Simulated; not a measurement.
# MoO6VSr2, r2SCAN: a self-consistent calculation at fixed positions

Program: an electronic-structure code (development build), plane waves with its own PAW datasets. The cell is a known structure type with other elements put in, at an estimated volume. It was generated, and needn't be a real material.

## Input

Lengths are in Å, energies in eV and positions fractional. Keys for the starting density, mixing and convergence are left out.

```yaml
crystal:
  lattice:
    - [0.0, 4.018472, 4.018472]
    - [4.018472, 0.0, 4.018472]
    - [4.018472, 4.018472, 0.0]
  atoms:
    - { symbol: Mo, position: [0.0, 0.0, 0.0], spin: 2.0 }
    - { symbol: O, position: [0.75, 0.25, 0.25] }
    - { symbol: O, position: [0.25, 0.75, 0.25] }
    - { symbol: O, position: [0.25, 0.75, 0.75] }
    - { symbol: O, position: [0.75, 0.25, 0.75] }
    - { symbol: O, position: [0.25, 0.25, 0.75] }
    - { symbol: O, position: [0.75, 0.75, 0.25] }
    - { symbol: V, position: [0.5, 0.5, 0.5], spin: 2.0 }
    - { symbol: Sr, position: [0.25, 0.25, 0.25] }
    - { symbol: Sr, position: [0.75, 0.75, 0.75] }
kpoints:
  mp_grid: { grid: [4, 4, 4], shift: [0.0, 0.0, 0.0] }
magnetization:
  spin_polarized: true
  magnetic_field: -2.34
scf:
  occupations: { method: fermi_dirac, width: 0.0162 }
hamiltonian:
  pseudopotentials: { kind: paw }
  xc: r2scan
basis:
  ecutwfc: 500
```

## Result

- Free energy: -18418.9087 eV per cell, -1841.8909 eV per atom (its zero depends on the PAW datasets)
- Energy extrapolated to zero smearing: -18418.9075 eV per cell
- Valence electrons: 83
- k-points at the start of the run: 36 (the crystal's symmetry wasn't imposed)
- Spin: collinear
- Total spin moment of the cell: about -2.6 μB

Electrons near each atom are the smooth valence density's integral over a sphere (radii in Å: Mo 1.40, O 0.95, V 1.40, Sr 1.40). The spheres may overlap, only waves up to 11 Å⁻¹ are summed, and the values aren't ionic charges. The spin moments are the program's own, from other spheres that don't overlap.

| Atom | Electrons | Spin moment, μB |
|---|---|---|
| Mo 1 | 13.09 | -0.50 |
| O 2 | 5.73 | -0.02 |
| O 3 | 5.73 | -0.01 |
| O 4 | 5.73 | -0.02 |
| O 5 | 5.73 | -0.01 |
| O 6 | 5.73 | -0.01 |
| O 7 | 5.73 | -0.01 |
| V 8 | 12.75 | -1.36 |
| Sr 9 | 7.99 | 0.00 |
| Sr 10 | 7.99 | 0.00 |

Long-wave Fourier components of the smooth valence density, as its integral over the cell times exp(-iG·r), in electrons:

| h k l | d, Å | Re | Im |
|---|---|---|---|
| 0 1 1 | 4.019 | 17.4 | 0.00 |
| 1 0 1 | 4.019 | 17.4 | 0.00 |
| 1 1 0 | 4.019 | 17.4 | 0.00 |
| 0 1 -1 | 2.841 | 14.9 | 0.00 |
| 1 0 -1 | 2.841 | 14.9 | 0.00 |
| 1 1 2 | 2.841 | 14.9 | 0.00 |
| 1 2 1 | 2.841 | 14.9 | 0.00 |
| 1 -1 0 | 2.841 | 14.9 | 0.00 |
| 2 1 1 | 2.841 | 14.9 | 0.00 |
| 0 1 2 | 2.423 | -1.05 | 0.00 |
| 0 2 1 | 2.423 | -1.05 | 0.00 |
| 1 0 2 | 2.423 | -1.12 | 0.00 |
| 1 1 -1 | 2.423 | -1.12 | 0.00 |
| 1 2 0 | 2.423 | -1.12 | 0.00 |

This state isn't known to be the ground state.
